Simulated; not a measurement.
# Fe2O6Y2, r2SCAN: a self-consistent calculation at fixed positions

Program: an electronic-structure code (development build), plane waves with its own PAW datasets. The cell is a known structure type with other elements put in, at an estimated volume. It was generated, and needn't be a real material.

## Input

Lengths are in Å, energies in eV and positions fractional. Keys for the starting density, mixing and convergence are left out.

```yaml
crystal:
  lattice:
    - [4.05454954, 0.0, 0.0]
    - [0.0, 4.05454954, 0.0]
    - [0.0, 0.0, 8.10909909]
  atoms:
    - { symbol: Fe, position: [0.0, 0.0, 0.0], spin: 5.0 }
    - { symbol: Fe, position: [0.0, 0.0, 0.5], spin: -5.0 }
    - { symbol: O, position: [0.5, 0.0, 0.0] }
    - { symbol: O, position: [0.5, 0.0, 0.5] }
    - { symbol: O, position: [0.0, 0.5, 0.0] }
    - { symbol: O, position: [0.0, 0.5, 0.5] }
    - { symbol: O, position: [0.0, 0.0, 0.25] }
    - { symbol: O, position: [0.0, 0.0, 0.75] }
    - { symbol: "Y", position: [0.5, 0.5, 0.25] }
    - { symbol: "Y", position: [0.5, 0.5, 0.75] }
kpoints:
  mp_grid: { grid: [5, 5, 3], shift: [0.5, 0.5, 0.5] }
magnetization:
  spin_polarized: true
scf:
  occupations: { method: fermi_dirac }
hamiltonian:
  pseudopotentials: { kind: paw }
  xc: r2scan
basis:
  ecutwfc: 500
```

## Result

- Free energy: -20110.0431 eV per cell, -2011.0043 eV per atom (its zero depends on the PAW datasets)
- Energy extrapolated to zero smearing: -20110.0301 eV per cell
- Valence electrons: 90
- k-points at the start of the run: 12
- Spin: collinear
- Total spin moment of the cell: about 0.0 μB

Electrons near each atom are the smooth valence density's integral over a sphere (radii in Å: Fe 1.40, O 0.95, Y 1.40). The spheres may overlap, only waves up to 11 Å⁻¹ are summed, and the values aren't ionic charges. The spin moments are the program's own, from other spheres that don't overlap.

| Atom | Electrons | Spin moment, μB |
|---|---|---|
| Fe 1 | 15.75 | 3.90 |
| Fe 2 | 15.75 | -3.90 |
| O 3 | 5.66 | 0.20 |
| O 4 | 5.66 | -0.20 |
| O 5 | 5.66 | 0.20 |
| O 6 | 5.66 | -0.20 |
| O 7 | 5.66 | 0.00 |
| O 8 | 5.66 | 0.00 |
| Y 9 | 8.41 | 0.00 |
| Y 10 | 8.41 | 0.00 |

Long-wave Fourier components of the smooth valence density, as the integral over the cell of the density times exp(-iG·r), in electrons:

| h k l | d, Å | Re | Im |
|---|---|---|---|
| 0 0 2 | 4.054 | 22.6 | 0.00 |
| 0 1 0 | 4.054 | 22.6 | 0.00 |
| 1 0 0 | 4.054 | 22.6 | 0.00 |
| 0 1 2 | 2.867 | 22.7 | 0.00 |
| 0 1 -2 | 2.867 | 22.7 | 0.00 |
| 1 0 2 | 2.867 | 22.7 | 0.00 |
| 1 0 -2 | 2.867 | 22.7 | 0.00 |
| 1 1 0 | 2.867 | 22.7 | 0.00 |
| 1 -1 0 | 2.867 | 22.7 | 0.00 |
| 1 1 2 | 2.341 | -10.5 | 0.00 |
| 1 1 -2 | 2.341 | -10.5 | 0.00 |
| 1 -1 2 | 2.341 | -10.5 | 0.00 |
| 1 -1 -2 | 2.341 | -10.5 | 0.00 |
| 0 0 4 | 2.027 | 41.1 | 0.00 |

This state isn't known to be the ground state.
